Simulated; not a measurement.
# P2K4Be, PBE: a self-consistent calculation at fixed positions

Program: an electronic-structure code (development build), plane waves with its own PAW datasets. The cell is a slab in vacuum. It was generated, and needn't be a real material.

## Input

Lengths are in Å, energies in eV and positions fractional. Keys for the starting density, mixing and convergence are left out.

```yaml
crystal:
  lattice:
    - [8.624879, 0.0, 0.0]
    - [-3.534771, 8.948459, 0.0]
    - [0.0, 0.0, 10.256996]
  atoms:
    - { symbol: P, position: [0.2428, 0.834406, 0.127818] }
    - { symbol: P, position: [0.760905, 0.676244, 0.136185] }
    - { symbol: K, position: [0.130293, 0.125005, 0.144352] }
    - { symbol: K, position: [0.868384, 0.382896, 0.132129] }
    - { symbol: K, position: [0.623833, 0.955528, 0.139492] }
    - { symbol: K, position: [0.387447, 0.559129, 0.138364] }
    - { symbol: Be, position: [0.005446, 0.750525, 0.128561] }
kpoints:
  mp_grid: { grid: [3, 2, 1], shift: [0.0, 0.5, 0.0] }
magnetization:
  spin_polarized: false
scf:
  occupations: { method: fermi_dirac }
  lower_state_search: "off"
hamiltonian:
  pseudopotentials: { kind: paw }
  xc: pbe
basis:
  ecutwfc: 420
```

## Result

- Free energy: -7753.9094 eV per cell, -1107.7013 eV per atom (its zero depends on the PAW datasets)
- Energy extrapolated to zero smearing: -7753.7722 eV per cell
- Valence electrons: 48
- k-points at the start of the run: 3
- Spin: not polarised

Electrons near each atom are the smooth valence density's integral over a sphere (radii in Å: P 1.39, K 1.40, Be 1.31). The spheres may overlap, only waves up to 11 Å⁻¹ are summed, and the values aren't ionic charges.

| Atom | Electrons |
|---|---|
| P 1 | 4.41 |
| P 2 | 4.37 |
| K 3 | 7.81 |
| K 4 | 7.81 |
| K 5 | 7.83 |
| K 6 | 7.84 |
| Be 7 | 2.28 |

Long-wave Fourier components of the smooth valence density, as its integral over the cell times exp(-iG·r), in electrons:

| h k l | d, Å | Re | Im |
|---|---|---|---|
| 0 0 1 | 10.257 | 29.2 | -33.8 |
| 0 1 0 | 8.948 | 0.26 | 4.48 |
| 1 0 0 | 8.022 | 1.38 | 0.39 |
| 1 -1 0 | 7.497 | -0.06 | 6.12 |
| 0 1 1 | 6.743 | 2.49 | 2.32 |
| 0 1 -1 | 6.743 | -2.72 | 3.11 |
| 1 0 1 | 6.319 | 1.03 | -0.41 |
| 1 0 -1 | 6.319 | 0.63 | 1.13 |
| 1 -1 1 | 6.053 | 4.36 | 3.33 |
| 1 -1 -1 | 6.053 | -5.53 | 4.17 |
| 0 0 2 | 5.128 | -5.51 | -36.5 |
| 1 1 0 | 5.112 | 0.09 | -10.5 |
| 1 -2 0 | 4.713 | 0.45 | 0.11 |
| 1 1 1 | 4.575 | -7.26 | -6.36 |

This state isn't known to be the ground state.
